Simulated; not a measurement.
# Si4Dy2Ir3, PBE: a self-consistent calculation at fixed positions

Program: an electronic-structure code (development build), plane waves with its own PAW datasets. The cell is a crystal's, with a point defect. It was generated, and needn't be a real material.

## Input

Lengths are in Å, energies in eV and positions fractional. Keys for the starting density, mixing and convergence are left out.

```yaml
crystal:
  lattice:
    - [-1.989777, 2.021861, 4.782585]
    - [3.976865, -0.035952, 0.013581]
    - [1.917873, 6.061051, -4.810093]
  atoms:
    - { symbol: Si, position: [0.055681, 0.384411, 0.310887] }
    - { symbol: Si, position: [0.566682, 0.395526, 0.806856] }
    - { symbol: Si, position: [0.414672, 0.61488, 0.187415] }
    - { symbol: Si, position: [0.929271, 0.624892, 0.692217] }
    - { symbol: Dy, position: [0.032744, 0.000814, 0.011304] }
    - { symbol: Dy, position: [0.480904, 0.979809, 0.492795] }
    - { symbol: Ir, position: [0.131711, 0.241061, 0.621239] }
    - { symbol: Ir, position: [0.359054, 0.753916, 0.872707] }
    - { symbol: Ir, position: [0.864872, 0.758728, 0.379489] }
kpoints:
  mp_grid: { grid: [4, 5, 3], shift: [0.0, 0.0, 0.0] }
magnetization:
  spin_polarized: false
scf:
  occupations: { method: fermi_dirac }
  lower_state_search: "off"
hamiltonian:
  pseudopotentials: { kind: paw }
  xc: pbe
basis:
  ecutwfc: 420
```

## Result

- Free energy: -59559.5935 eV per cell, -6617.7326 eV per atom (its zero depends on the PAW datasets)
- Energy extrapolated to zero smearing: -59558.8304 eV per cell
- Valence electrons: 107
- k-points at the start of the run: 31
- Spin: not polarised

Electrons near each atom are the smooth valence density's integral over a sphere (radii in Å: Si 1.40, Dy 1.40, Ir 1.40). The spheres may overlap, only waves up to 11 Å⁻¹ are summed, and the values aren't ionic charges.

| Atom | Electrons |
|---|---|
| Si 1 | 4.09 |
| Si 2 | 4.01 |
| Si 3 | 3.74 |
| Si 4 | 4.36 |
| Dy 5 | 17.98 |
| Dy 6 | 18.01 |
| Ir 7 | 16.45 |
| Ir 8 | 16.38 |
| Ir 9 | 16.36 |

Long-wave Fourier components of the smooth valence density, as its integral over the cell times exp(-iG·r), in electrons:

| h k l | d, Å | Re | Im |
|---|---|---|---|
| 0 0 1 | 7.466 | -11.7 | 9.06 |
| 1 0 0 | 4.998 | 9.64 | -15.9 |
| 1 0 -1 | 4.796 | -7.93 | -2.49 |
| 0 0 2 | 3.733 | 24.5 | 11.1 |
| 1 0 1 | 3.715 | 25.1 | -13.7 |
| 0 1 0 | 3.682 | 25.1 | 13.8 |
| 1 -1 -1 | 3.664 | 19.3 | 8.66 |
| 1 -1 0 | 3.526 | 8.50 | 4.51 |
| 0 1 1 | 3.486 | 6.72 | 4.65 |
| 1 0 -2 | 3.475 | 8.99 | 6.13 |
| 0 1 -1 | 3.145 | -7.39 | 6.90 |
| 1 -1 -2 | 3.095 | -5.40 | 8.36 |
| 1 -1 1 | 2.860 | -0.63 | -3.93 |
| 0 1 2 | 2.809 | -0.65 | 0.76 |

This state isn't known to be the ground state.
